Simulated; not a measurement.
# TeRb2Cl6, PBE: a self-consistent calculation at fixed positions

Program: an electronic-structure code (development build), plane waves with its own PAW datasets. The cell is strained, with displaced atoms. It was generated, and needn't be a real material. It carries a charge of -1 e.

## Input

Lengths are in Å, energies in eV and positions fractional. Keys for the starting density, mixing and convergence are left out.

```yaml
crystal:
  lattice:
    - [0.000605, 5.117389, 5.19332]
    - [5.003881, 0.0729, 5.121025]
    - [5.085269, 5.126482, -0.008487]
  atoms:
    - { symbol: Te, position: [0.01273, 0.058395, 0.921998], spin: 0.1111 }
    - { symbol: Rb, position: [0.212197, 0.242761, 0.308654], spin: 0.1111 }
    - { symbol: Rb, position: [0.76954, 0.778833, 0.726368], spin: 0.1111 }
    - { symbol: Cl, position: [0.763859, 0.299091, 0.192385], spin: 0.1111 }
    - { symbol: Cl, position: [0.257522, 0.752871, 0.208068], spin: 0.1111 }
    - { symbol: Cl, position: [0.21895, 0.754637, 0.750174], spin: 0.1111 }
    - { symbol: Cl, position: [0.794464, 0.258751, 0.719144], spin: 0.1111 }
    - { symbol: Cl, position: [0.236995, 0.244798, 0.70811], spin: 0.1111 }
    - { symbol: Cl, position: [0.745027, 0.782168, 0.229014], spin: 0.1111 }
kpoints:
  mp_grid: { grid: [3, 3, 3], shift: [0.0, 0.5, 0.5] }
magnetization:
  spin_polarized: true
scf:
  occupations: { method: fermi_dirac, width: 0.0702 }
hamiltonian:
  pseudopotentials: { kind: paw }
  xc: pbe
basis:
  ecutwfc: 420
total_charge: -1.0
```

## Result

- Free energy: -19993.9126 eV per cell, -2221.5458 eV per atom (its zero depends on the PAW datasets)
- Energy extrapolated to zero smearing: -19993.8760 eV per cell
- Valence electrons: 77
- k-points at the start of the run: 14
- Spin: collinear, with every site's spin moment under 0.01 μB

Electrons near each atom are the smooth valence density's integral over a sphere (radii in Å: Te 1.40, Rb 1.40, Cl 1.28). The spheres may overlap, only waves up to 11 Å⁻¹ are summed, and the values aren't ionic charges.

| Atom | Electrons |
|---|---|
| Te 1 | 14.61 |
| Rb 2 | 7.48 |
| Rb 3 | 7.45 |
| Cl 4 | 6.26 |
| Cl 5 | 6.23 |
| Cl 6 | 6.31 |
| Cl 7 | 6.46 |
| Cl 8 | 6.48 |
| Cl 9 | 6.22 |

Long-wave Fourier components of the smooth valence density, as the integral over the cell of the density times exp(-iG·r), in electrons:

| h k l | d, Å | Re | Im |
|---|---|---|---|
| 0 0 1 | 5.923 | 10.1 | 6.59 |
| 1 1 1 | 5.910 | 16.1 | 1.04 |
| 1 0 0 | 5.907 | 19.2 | -1.01 |
| 0 1 0 | 5.798 | 13.5 | -4.36 |
| 1 1 0 | 5.161 | 9.73 | -8.56 |
| 1 0 1 | 5.085 | 9.54 | 10.5 |
| 0 1 1 | 5.043 | 10.6 | 7.04 |
| 2 1 1 | 3.645 | 12.6 | -0.79 |
| 1 0 -1 | 3.636 | 9.14 | -5.26 |
| 1 1 2 | 3.610 | 9.88 | 1.74 |
| 0 1 -1 | 3.599 | 7.39 | -5.75 |
| 1 2 1 | 3.578 | 11.7 | -5.13 |
| 1 -1 0 | 3.552 | 11.5 | 4.67 |
| 2 1 0 | 3.121 | 7.84 | -5.99 |

This state isn't known to be the ground state.
